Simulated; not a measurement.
# Pt3Sn, PBEsol: a self-consistent calculation at fixed positions

Program: an electronic-structure code (development build), plane waves with its own PAW datasets. The cell matches entry 1523555 of the Crystallography Open Database, at 1.045 times its volume per atom.

## Input

Lengths are in Å, energies in eV and positions fractional. Keys for the starting density, mixing and convergence are left out.

```yaml
crystal:
  lattice:
    - [4.05943346, 0.0, 0.0]
    - [0.0, 4.05943346, 0.0]
    - [0.0, 0.0, 4.05943346]
  atoms:
    - { symbol: Pt, position: [0.0, 0.5, 0.5] }
    - { symbol: Pt, position: [0.5, 0.0, 0.5] }
    - { symbol: Pt, position: [0.5, 0.5, 0.0] }
    - { symbol: Sn, position: [0.0, 0.0, 0.0] }
kpoints:
  mp_grid: { grid: [5, 5, 5], shift: [0.5, 0.5, 0.5] }
magnetization:
  spin_polarized: false
scf:
  occupations: { method: fermi_dirac, width: 0.063 }
hamiltonian:
  pseudopotentials: { kind: paw }
  xc: pbesol
basis:
  ecutwfc: 420
```

## Result

- Free energy: -43102.7529 eV per cell, -10775.6882 eV per atom (its zero depends on the PAW datasets)
- Energy extrapolated to zero smearing: -43102.7452 eV per cell
- Valence electrons: 68
- k-points at the start of the run: 10
- Spin: not polarised

Electrons near each atom are the smooth valence density's integral over a sphere (radii in Å: Pt 1.40, Sn 1.40). The spheres may overlap, only waves up to 11 Å⁻¹ are summed, and the values aren't ionic charges.

| Atom | Electrons |
|---|---|
| Pt 1 | 17.00 |
| Pt 2 | 17.00 |
| Pt 3 | 17.00 |
| Sn 4 | 12.32 |

Long-wave Fourier components of the smooth valence density, as its integral over the cell times exp(-iG·r), in electrons:

| h k l | d, Å | Re | Im |
|---|---|---|---|
| 0 0 1 | 4.059 | -3.48 | 0.00 |
| 0 1 0 | 4.059 | -3.48 | 0.00 |
| 1 0 0 | 4.059 | -3.48 | 0.00 |
| 0 1 1 | 2.870 | -2.61 | 0.00 |
| 0 1 -1 | 2.870 | -2.61 | 0.00 |
| 1 0 1 | 2.870 | -2.61 | 0.00 |
| 1 0 -1 | 2.870 | -2.61 | 0.00 |
| 1 1 0 | 2.870 | -2.61 | 0.00 |
| 1 -1 0 | 2.870 | -2.61 | 0.00 |
| 1 1 1 | 2.344 | 30.8 | 0.00 |
| 1 1 -1 | 2.344 | 30.8 | 0.00 |
| 1 -1 1 | 2.344 | 30.8 | 0.00 |
| 1 -1 -1 | 2.344 | 30.8 | 0.00 |
| 0 0 2 | 2.030 | 24.9 | 0.00 |

This state isn't known to be the ground state.
